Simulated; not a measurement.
# TmS2RbSe, a composed functional: a self-consistent calculation at fixed positions

Program: an electronic-structure code (development build), plane waves with its own PAW datasets. The cell is a crystal's, with a point defect. It was generated, and needn't be a real material.

## Input

Lengths are in Å, energies in eV and positions fractional. Keys for the starting density, mixing and convergence are left out.

```yaml
crystal:
  lattice:
    - [2.245957, 3.866161, 0.057311]
    - [-2.079893, 3.770283, 0.016674]
    - [-2.058293, 1.305688, 7.990608]
  atoms:
    - { symbol: Tm, position: [0.500243, 0.981525, 0.502373] }
    - { symbol: S, position: [0.247319, 0.543385, 0.689147] }
    - { symbol: S, position: [0.771508, 0.446822, 0.314725] }
    - { symbol: Rb, position: [0.024445, 0.962236, 0.024407] }
    - { symbol: Se, position: [0.92224, 0.095552, 0.644547] }
kpoints:
  mp_grid: { grid: [5, 5, 3], shift: [0.0, 0.0, 0.0] }
magnetization:
  spin_polarized: false
scf:
  occupations: { method: fermi_dirac }
  lower_state_search: "off"
hamiltonian:
  pseudopotentials: { kind: paw }
  xc: { exchange: { pbe: 0.25, slater: 0.75 }, correlation: pbe }
basis:
  ecutwfc: 420
```

## Result

- Free energy: -22952.5226 eV per cell, -4590.5045 eV per atom (its zero depends on the PAW datasets)
- Energy extrapolated to zero smearing: -22952.3253 eV per cell
- Valence electrons: 60
- k-points at the start of the run: 38
- Spin: not polarised

Electrons near each atom are the smooth valence density's integral over a sphere (radii in Å: Tm 1.40, S 1.32, Rb 1.40, Se 1.40). The spheres may overlap, only waves up to 11 Å⁻¹ are summed, and the values aren't ionic charges.

| Atom | Electrons |
|---|---|
| Tm 1 | 21.02 |
| S 2 | 5.66 |
| S 3 | 5.21 |
| Rb 4 | 7.45 |
| Se 5 | 15.67 |

Long-wave Fourier components of the smooth valence density, as its integral over the cell times exp(-iG·r), in electrons:

| h k l | d, Å | Re | Im |
|---|---|---|---|
| 0 0 1 | 7.996 | -27.1 | 10.9 |
| 0 0 2 | 3.998 | 14.8 | -14.3 |
| 1 0 0 | 3.800 | -0.94 | 5.06 |
| 1 1 0 | 3.756 | 1.67 | -3.05 |
| 1 1 1 | 3.656 | 9.27 | 12.0 |
| 0 1 1 | 3.646 | -12.2 | 10.9 |
| 1 0 -1 | 3.624 | 13.9 | -11.3 |
| 0 1 0 | 3.535 | 25.4 | -3.83 |
| 1 0 1 | 3.268 | 15.9 | 2.61 |
| 1 1 -1 | 3.191 | 17.4 | -5.02 |
| 0 1 2 | 3.135 | 17.1 | -6.34 |
| 1 1 2 | 3.014 | -12.8 | -12.5 |
| 1 0 -2 | 2.958 | -15.6 | 7.95 |
| 0 1 -1 | 2.935 | -18.8 | -3.67 |

This state isn't known to be the ground state.
